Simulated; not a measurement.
# Bi2O4RuCl, a composed functional: a self-consistent calculation at fixed positions

Program: an electronic-structure code (development build), plane waves with its own PAW datasets. The cell is a known structure type with other elements put in, then strained and with its atoms displaced. It was generated, and needn't be a real material.

## Input

Lengths are in Å, energies in eV and positions fractional. Keys for the starting density, mixing and convergence are left out.

```yaml
crystal:
  lattice:
    - [3.565279, -0.054527, 0.033065]
    - [-0.054527, 3.726692, -0.099507]
    - [0.078201, -0.235341, 8.832057]
  atoms:
    - { symbol: Bi, position: [0.530118, 0.541812, 0.733402] }
    - { symbol: Bi, position: [0.504509, 0.506865, 0.250748] }
    - { symbol: O, position: [0.530151, 0.034801, 0.844441] }
    - { symbol: O, position: [0.061779, 0.55, 0.84681] }
    - { symbol: O, position: [0.539088, 0.980265, 0.170875] }
    - { symbol: O, position: [0.013987, 0.496903, 0.16617] }
    - { symbol: Ru, position: [0.048393, 0.99083, 0.015608] }
    - { symbol: Cl, position: [0.042482, 0.996885, 0.521134] }
kpoints:
  mp_grid: { grid: [5, 5, 2], shift: [0.0, 0.5, 0.5] }
magnetization:
  spin_polarized: false
scf:
  occupations: { method: methfessel_paxton, width: 0.0483 }
  lower_state_search: "off"
hamiltonian:
  pseudopotentials: { kind: paw }
  xc: { exchange: { pbe: 0.29, rpbe: 0.71 }, correlation: lda }
basis:
  ecutwfc: 420
```

## Result

- Free energy: -34342.6592 eV per cell, -4292.8324 eV per atom (its zero depends on the PAW datasets)
- Energy extrapolated to zero smearing: -34342.6589 eV per cell
- Valence electrons: 77
- k-points at the start of the run: 25
- Spin: not polarised

Electrons near each atom are the smooth valence density's integral over a sphere (radii in Å: Bi 1.40, O 0.95, Ru 1.40, Cl 1.28). The spheres may overlap, only waves up to 11 Å⁻¹ are summed, and the values aren't ionic charges.

| Atom | Electrons |
|---|---|
| Bi 1 | 13.21 |
| Bi 2 | 13.64 |
| O 3 | 5.76 |
| O 4 | 5.84 |
| O 5 | 5.90 |
| O 6 | 5.96 |
| Ru 7 | 14.80 |
| Cl 8 | 6.29 |

Long-wave Fourier components of the smooth valence density, as its integral over the cell times exp(-iG·r), in electrons:

| h k l | d, Å | Re | Im |
|---|---|---|---|
| 0 0 1 | 8.822 | 19.1 | -1.18 |
| 0 0 2 | 4.411 | -13.2 | -4.97 |
| 0 1 0 | 3.721 | -2.84 | 4.56 |
| 1 0 0 | 3.564 | -3.70 | -2.59 |
| 0 1 -1 | 3.496 | 9.20 | 0.81 |
| 0 1 1 | 3.366 | 5.55 | 0.75 |
| 1 0 1 | 3.324 | 7.00 | -2.96 |
| 1 0 -1 | 3.285 | 7.32 | -1.90 |
| 0 0 3 | 2.941 | -9.05 | 1.40 |
| 0 1 -2 | 2.922 | 26.5 | -0.93 |
| 1 0 2 | 2.795 | 27.0 | -6.70 |
| 0 1 2 | 2.773 | 26.1 | -2.95 |
| 1 0 -2 | 2.749 | 24.7 | -3.57 |
| 1 -1 0 | 2.612 | 7.95 | -1.14 |

This state isn't known to be the ground state.
